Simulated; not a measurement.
# Mn2K2P2, CAM-B3LYP: a self-consistent calculation at fixed positions

Program: an electronic-structure code (development build), plane waves with its own PAW datasets. The cell matches entry 9008331 of the Crystallography Open Database, at 0.997 times its volume per atom.

## Input

Lengths are in Å, energies in eV and positions fractional. Keys for the starting density, mixing and convergence are left out.

```yaml
crystal:
  lattice:
    - [4.27016305, 0.0, 0.0]
    - [0.0, 4.27016305, 0.0]
    - [0.0, 0.0, 7.65932403]
  atoms:
    - { symbol: Mn, position: [0.0, 0.0, 0.0], spin: 4.5 }
    - { symbol: Mn, position: [0.5, 0.5, 0.0], spin: -4.5 }
    - { symbol: K, position: [0.5, 0.0, 0.644] }
    - { symbol: K, position: [0.0, 0.5, 0.356] }
    - { symbol: P, position: [0.5, 0.0, 0.188] }
    - { symbol: P, position: [0.0, 0.5, 0.812] }
kpoints:
  mp_grid: { grid: [3, 3, 1], shift: [0, 0, 0] }
magnetization:
  spin_polarized: true
scf:
  occupations: { method: methfessel_paxton, width: 0.0425 }
hamiltonian:
  pseudopotentials: { kind: paw }
  xc: cam_b3lyp
basis:
  ecutwfc: 420
```

## Result

The hybrid ran on the mesh above. Its free energy and density were then corrected to a 4×4×3 mesh, by adding the change that a BLYP run showed between the two meshes.

- Free energy: -12423.1063 eV per cell, -2070.5177 eV per atom (its zero depends on the PAW datasets)
- Valence electrons: 58
- k-points at the start of the run: 3
- Spin: collinear
- Total spin moment of the cell: about 0.0 μB

Electrons near each atom are the smooth valence density's integral over a sphere (radii in Å: Mn 1.40, K 1.40, P 1.39). The spheres may overlap, only waves up to 11 Å⁻¹ are summed, and the values aren't ionic charges. The spin moments are the program's own, from other spheres that don't overlap.

| Atom | Electrons | Spin moment, μB |
|---|---|---|
| Mn 1 | 14.07 | 4.25 |
| Mn 2 | 14.07 | -4.25 |
| K 3 | 7.86 | 0.00 |
| K 4 | 7.86 | 0.00 |
| P 5 | 4.63 | 0.00 |
| P 6 | 4.63 | 0.00 |

Long-wave Fourier components of the smooth valence density, as its integral over the cell times exp(-iG·r), in electrons:

| h k l | d, Å | Re | Im |
|---|---|---|---|
| 0 0 1 | 7.659 | 21.5 | 0.00 |
| 0 0 2 | 3.830 | 16.2 | 0.00 |
| 0 1 1 | 3.730 | 0.00 | 4.20 |
| 0 1 -1 | 3.730 | 0.00 | -4.20 |
| 1 0 1 | 3.730 | 0.00 | -4.20 |
| 1 0 -1 | 3.730 | 0.00 | 4.20 |
| 1 1 0 | 3.019 | 6.73 | 0.00 |
| 1 -1 0 | 3.019 | 6.73 | 0.00 |
| 0 1 2 | 2.851 | 0.00 | -11.6 |
| 0 1 -2 | 2.851 | 0.00 | 11.6 |
| 1 0 2 | 2.851 | 0.00 | 11.6 |
| 1 0 -2 | 2.851 | 0.00 | -11.6 |
| 1 1 1 | 2.809 | 24.6 | 0.00 |
| 1 1 -1 | 2.809 | 24.6 | 0.00 |

This state isn't known to be the ground state.
